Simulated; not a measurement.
# K2OsO2Cl4, PBE: a self-consistent calculation at fixed positions

Program: an electronic-structure code (development build), plane waves with its own PAW datasets. The cell matches entry 2310430 of the Crystallography Open Database, at 1.029 times its volume per atom.

## Input

Lengths are in Å, energies in eV and positions fractional. Keys for the starting density, mixing and convergence are left out.

```yaml
crystal:
  lattice:
    - [-3.529285, 3.529285, 4.418295]
    - [3.529285, -3.529285, 4.418295]
    - [3.529285, 3.529285, -4.418295]
  atoms:
    - { symbol: K, position: [0.75, 0.25, 0.5] }
    - { symbol: K, position: [0.25, 0.75, 0.5] }
    - { symbol: Os, position: [0.0, 0.0, 0.0] }
    - { symbol: O, position: [0.1999, 0.1999, 0.0] }
    - { symbol: O, position: [0.8001, 0.8001, 0.0] }
    - { symbol: Cl, position: [0.2406, 0.2406, 0.4812] }
    - { symbol: Cl, position: [0.2406, 0.7594, 0.0] }
    - { symbol: Cl, position: [0.7594, 0.7594, 0.5188] }
    - { symbol: Cl, position: [0.7594, 0.2406, 0.0] }
kpoints:
  mp_grid: { grid: [3, 3, 4], shift: [0.0, 0.0, 0.5] }
magnetization:
  spin_polarized: false
scf:
  occupations: { method: fermi_dirac }
  lower_state_search: "off"
hamiltonian:
  pseudopotentials: { kind: paw }
  xc: pbe
basis:
  ecutwfc: 420
```

## Result

- Free energy: -19919.7520 eV per cell, -2213.3058 eV per atom (its zero depends on the PAW datasets)
- Energy extrapolated to zero smearing: -19919.7517 eV per cell
- Valence electrons: 74
- k-points at the start of the run: 12
- Spin: not polarised

Electrons near each atom are the smooth valence density's integral over a sphere (radii in Å: K 1.40, Os 1.40, O 0.95, Cl 1.28). The spheres may overlap, only waves up to 11 Å⁻¹ are summed, and the values aren't ionic charges.

| Atom | Electrons |
|---|---|
| K 1 | 7.80 |
| K 2 | 7.80 |
| Os 3 | 15.68 |
| O 4 | 5.63 |
| O 5 | 5.63 |
| Cl 6 | 6.24 |
| Cl 7 | 6.24 |
| Cl 8 | 6.24 |
| Cl 9 | 6.24 |

Long-wave Fourier components of the smooth valence density, as its integral over the cell times exp(-iG·r), in electrons:

| h k l | d, Å | Re | Im |
|---|---|---|---|
| 0 1 0 | 5.515 | 17.8 | 0.00 |
| 0 1 -1 | 5.515 | 17.8 | 0.00 |
| 1 0 0 | 5.515 | 17.8 | 0.00 |
| 1 0 -1 | 5.515 | 17.8 | 0.00 |
| 0 0 1 | 4.991 | 9.56 | 0.00 |
| 1 -1 0 | 4.991 | 9.56 | 0.00 |
| 1 1 -1 | 4.418 | 10.8 | 0.00 |
| 1 -1 1 | 3.529 | 14.3 | 0.00 |
| 1 -1 -1 | 3.529 | 14.3 | 0.00 |
| 0 2 -1 | 3.308 | 13.0 | 0.00 |
| 1 1 0 | 3.308 | 13.0 | 0.00 |
| 1 1 -2 | 3.308 | 13.0 | 0.00 |
| 2 0 -1 | 3.308 | 13.0 | 0.00 |
| 0 1 1 | 2.973 | 10.6 | 0.00 |

This state isn't known to be the ground state.
